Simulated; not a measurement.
# RbZn4P3, r2SCAN: a self-consistent calculation at fixed positions

Program: an electronic-structure code (development build), plane waves with its own PAW datasets. The cell is strained, with displaced atoms. It was generated, and needn't be a real material.

## Input

Lengths are in Å, energies in eV and positions fractional. Keys for the starting density, mixing and convergence are left out.

```yaml
crystal:
  lattice:
    - [4.116571, -0.067469, -0.021446]
    - [-0.067469, 4.188205, -0.033723]
    - [-0.053195, -0.08365, 10.259811]
  atoms:
    - { symbol: Rb, position: [0.97558, 0.994709, 0.503273] }
    - { symbol: Zn, position: [0.949115, 0.491565, 0.138382] }
    - { symbol: Zn, position: [0.534152, 0.989353, 0.154047] }
    - { symbol: Zn, position: [0.032456, 0.456305, 0.862112] }
    - { symbol: Zn, position: [0.531823, 0.943898, 0.836677] }
    - { symbol: P, position: [0.524518, 0.484206, 0.291193] }
    - { symbol: P, position: [0.47821, 0.517528, 0.709677] }
    - { symbol: P, position: [0.001715, 0.015259, 0.999081] }
kpoints:
  mp_grid: { grid: [5, 4, 2], shift: [0.0, 0.0, 0.5] }
magnetization:
  spin_polarized: false
scf:
  occupations: { method: fermi_dirac }
  lower_state_search: "off"
hamiltonian:
  pseudopotentials: { kind: paw }
  xc: r2scan
basis:
  ecutwfc: 500
```

## Result

- Free energy: -18860.3338 eV per cell, -2357.5417 eV per atom (its zero depends on the PAW datasets)
- Energy extrapolated to zero smearing: -18860.3208 eV per cell
- Valence electrons: 72
- k-points at the start of the run: 20
- Spin: not polarised

Electrons near each atom are the smooth valence density's integral over a sphere (radii in Å: Rb 1.40, Zn 1.40, P 1.39). The spheres may overlap, only waves up to 11 Å⁻¹ are summed, and the values aren't ionic charges.

| Atom | Electrons |
|---|---|
| Rb 1 | 7.46 |
| Zn 2 | 11.29 |
| Zn 3 | 11.25 |
| Zn 4 | 11.27 |
| Zn 5 | 11.32 |
| P 6 | 4.42 |
| P 7 | 4.51 |
| P 8 | 4.68 |

Long-wave Fourier components of the smooth valence density, as its integral over the cell times exp(-iG·r), in electrons:

| h k l | d, Å | Re | Im |
|---|---|---|---|
| 0 0 1 | 10.258 | 21.4 | 0.54 |
| 0 0 2 | 5.129 | -8.22 | -0.69 |
| 0 1 0 | 4.186 | 2.33 | 0.79 |
| 1 0 0 | 4.115 | 2.31 | 5.99 |
| 0 1 -1 | 3.898 | -1.97 | -0.64 |
| 0 1 1 | 3.854 | -4.56 | -0.21 |
| 1 0 -1 | 3.833 | -4.02 | 1.94 |
| 1 0 1 | 3.805 | 5.07 | 1.92 |
| 0 0 3 | 3.420 | -32.4 | -1.17 |
| 0 1 -2 | 3.270 | 6.43 | -0.49 |
| 1 0 -2 | 3.227 | 10.1 | -1.50 |
| 0 1 2 | 3.217 | 6.11 | -2.02 |
| 1 0 2 | 3.193 | 18.6 | -0.49 |
| 1 -1 0 | 2.983 | -21.4 | 9.10 |

This state isn't known to be the ground state.
